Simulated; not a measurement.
# F6KYCs2, a composed functional: a self-consistent calculation at fixed positions

Program: an electronic-structure code (development build), plane waves with its own PAW datasets. The cell matches entry 1539460 of the Crystallography Open Database, at 1.014 times its volume per atom.

## Input

Lengths are in Å, energies in eV and positions fractional. Keys for the starting density, mixing and convergence are left out.

```yaml
crystal:
  lattice:
    - [0.0, 4.744213, 4.744213]
    - [4.744213, 0.0, 4.744213]
    - [4.744213, 4.744213, 0.0]
  atoms:
    - { symbol: F, position: [0.775, 0.225, 0.225] }
    - { symbol: F, position: [0.225, 0.775, 0.225] }
    - { symbol: F, position: [0.225, 0.775, 0.775] }
    - { symbol: F, position: [0.775, 0.225, 0.775] }
    - { symbol: F, position: [0.225, 0.225, 0.775] }
    - { symbol: F, position: [0.775, 0.775, 0.225] }
    - { symbol: K, position: [0.5, 0.5, 0.5] }
    - { symbol: "Y", position: [0.0, 0.0, 0.0] }
    - { symbol: Cs, position: [0.25, 0.25, 0.25] }
    - { symbol: Cs, position: [0.75, 0.75, 0.75] }
kpoints:
  mp_grid: { grid: [2, 2, 2], shift: [0, 0, 0] }
magnetization:
  spin_polarized: false
scf:
  occupations: { method: fermi_dirac }
hamiltonian:
  pseudopotentials: { kind: paw }
  xc:
    exchange: hjs_pbesol
    correlation: pbesol
    exx: { coeff: 0.177, omega: 0.227 }
basis:
  ecutwfc: 420
```

## Result

The hybrid ran on the mesh above. Its free energy and density were then corrected to a 4×4×4 mesh, by adding the change that a PBEsol run showed between the two meshes.

- Free energy: -21368.2974 eV per cell, -2136.8297 eV per atom (its zero depends on the PAW datasets)
- Valence electrons: 80
- k-points at the start of the run: 3
- Spin: not polarised

Electrons near each atom are the smooth valence density's integral over a sphere (radii in Å: F 0.96, K 1.40, Y 1.40, Cs 1.40). The spheres may overlap, only waves up to 11 Å⁻¹ are summed, and the values aren't ionic charges.

| Atom | Electrons |
|---|---|
| F 1 | 6.73 |
| F 2 | 6.73 |
| F 3 | 6.73 |
| F 4 | 6.73 |
| F 5 | 6.73 |
| F 6 | 6.73 |
| K 7 | 7.88 |
| Y 8 | 9.22 |
| Cs 9 | 6.67 |
| Cs 10 | 6.67 |

Long-wave Fourier components of the smooth valence density, as its integral over the cell times exp(-iG·r), in electrons:

| h k l | d, Å | Re | Im |
|---|---|---|---|
| 0 0 1 | 5.478 | 7.26 | 0.00 |
| 0 1 0 | 5.478 | 7.26 | 0.00 |
| 1 0 0 | 5.478 | 7.26 | 0.00 |
| 1 1 1 | 5.478 | 7.26 | 0.00 |
| 0 1 1 | 4.744 | 17.1 | 0.00 |
| 1 0 1 | 4.744 | 17.1 | 0.00 |
| 1 1 0 | 4.744 | 17.1 | 0.00 |
| 0 1 -1 | 3.355 | 8.20 | 0.00 |
| 1 0 -1 | 3.355 | 8.20 | 0.00 |
| 1 1 2 | 3.355 | 8.20 | 0.00 |
| 1 2 1 | 3.355 | 8.20 | 0.00 |
| 1 -1 0 | 3.355 | 8.20 | 0.00 |
| 2 1 1 | 3.355 | 8.20 | 0.00 |
| 0 1 2 | 2.861 | -1.38 | 0.00 |

This state isn't known to be the ground state.
